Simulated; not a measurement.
# B8W4, RPBE: a self-consistent calculation at fixed positions

Program: an electronic-structure code (development build), plane waves with its own PAW datasets. The cell is strained, with displaced atoms. It was generated, and needn't be a real material.

## Input

Lengths are in Å, energies in eV and positions fractional. Keys for the starting density, mixing and convergence are left out.

```yaml
crystal:
  lattice:
    - [1.490655, 2.570599, 0.010643]
    - [-1.450388, 2.547351, 0.036733]
    - [-0.121385, 0.127257, 13.619598]
  atoms:
    - { symbol: B, position: [0.264776, 0.368502, 0.978698] }
    - { symbol: B, position: [0.666877, 0.627242, 0.466507] }
    - { symbol: B, position: [0.355324, 0.298553, 0.52836] }
    - { symbol: B, position: [0.70657, 0.686552, 0.030602] }
    - { symbol: B, position: [0.351944, 0.311812, 0.748564] }
    - { symbol: B, position: [0.688722, 0.662561, 0.246215] }
    - { symbol: B, position: [0.028008, 0.016171, 0.25534] }
    - { symbol: B, position: [0.948921, 0.04113, 0.759854] }
    - { symbol: W, position: [0.300811, 0.359516, 0.143255] }
    - { symbol: W, position: [0.693369, 0.650989, 0.630894] }
    - { symbol: W, position: [0.277062, 0.363659, 0.361836] }
    - { symbol: W, position: [0.639679, 0.685999, 0.864982] }
kpoints:
  mp_grid: { grid: [7, 7, 2], shift: [0.0, 0.5, 0.5] }
magnetization:
  spin_polarized: false
scf:
  occupations: { method: fermi_dirac }
  lower_state_search: "off"
hamiltonian:
  pseudopotentials: { kind: paw }
  xc: rpbe
basis:
  ecutwfc: 420
```

## Result

- Free energy: -42847.1189 eV per cell, -3570.5932 eV per atom (its zero depends on the PAW datasets)
- Energy extrapolated to zero smearing: -42847.0827 eV per cell
- Valence electrons: 80
- k-points at the start of the run: 49
- Spin: not polarised

Electrons near each atom are the smooth valence density's integral over a sphere (radii in Å: B 1.15, W 1.40). The spheres may overlap, only waves up to 11 Å⁻¹ are summed, and the values aren't ionic charges.

| Atom | Electrons |
|---|---|
| B 1 | 3.45 |
| B 2 | 3.42 |
| B 3 | 3.45 |
| B 4 | 3.46 |
| B 5 | 3.88 |
| B 6 | 4.07 |
| B 7 | 4.06 |
| B 8 | 3.91 |
| W 9 | 13.30 |
| W 10 | 13.10 |
| W 11 | 13.33 |
| W 12 | 13.17 |

Long-wave Fourier components of the smooth valence density, as its integral over the cell times exp(-iG·r), in electrons:

| h k l | d, Å | Re | Im |
|---|---|---|---|
| 0 0 1 | 13.616 | -0.45 | -1.12 |
| 0 0 2 | 6.808 | -7.74 | 0.27 |
| 0 0 3 | 4.539 | -1.04 | 2.10 |
| 0 0 4 | 3.404 | -20.3 | -0.47 |
| 0 0 5 | 2.723 | 2.36 | 0.92 |
| 1 0 0 | 2.567 | -9.27 | -1.04 |
| 1 1 0 | 2.558 | -14.7 | -0.79 |
| 0 1 0 | 2.532 | -14.4 | 0.64 |
| 1 0 -1 | 2.526 | 13.6 | 1.90 |
| 1 1 1 | 2.523 | 12.3 | 1.33 |
| 1 0 1 | 2.520 | -15.0 | -2.95 |
| 1 1 -1 | 2.506 | -11.7 | -0.80 |
| 0 1 1 | 2.501 | -10.7 | 2.69 |
| 0 1 -1 | 2.478 | 12.4 | -1.02 |

This state isn't known to be the ground state.
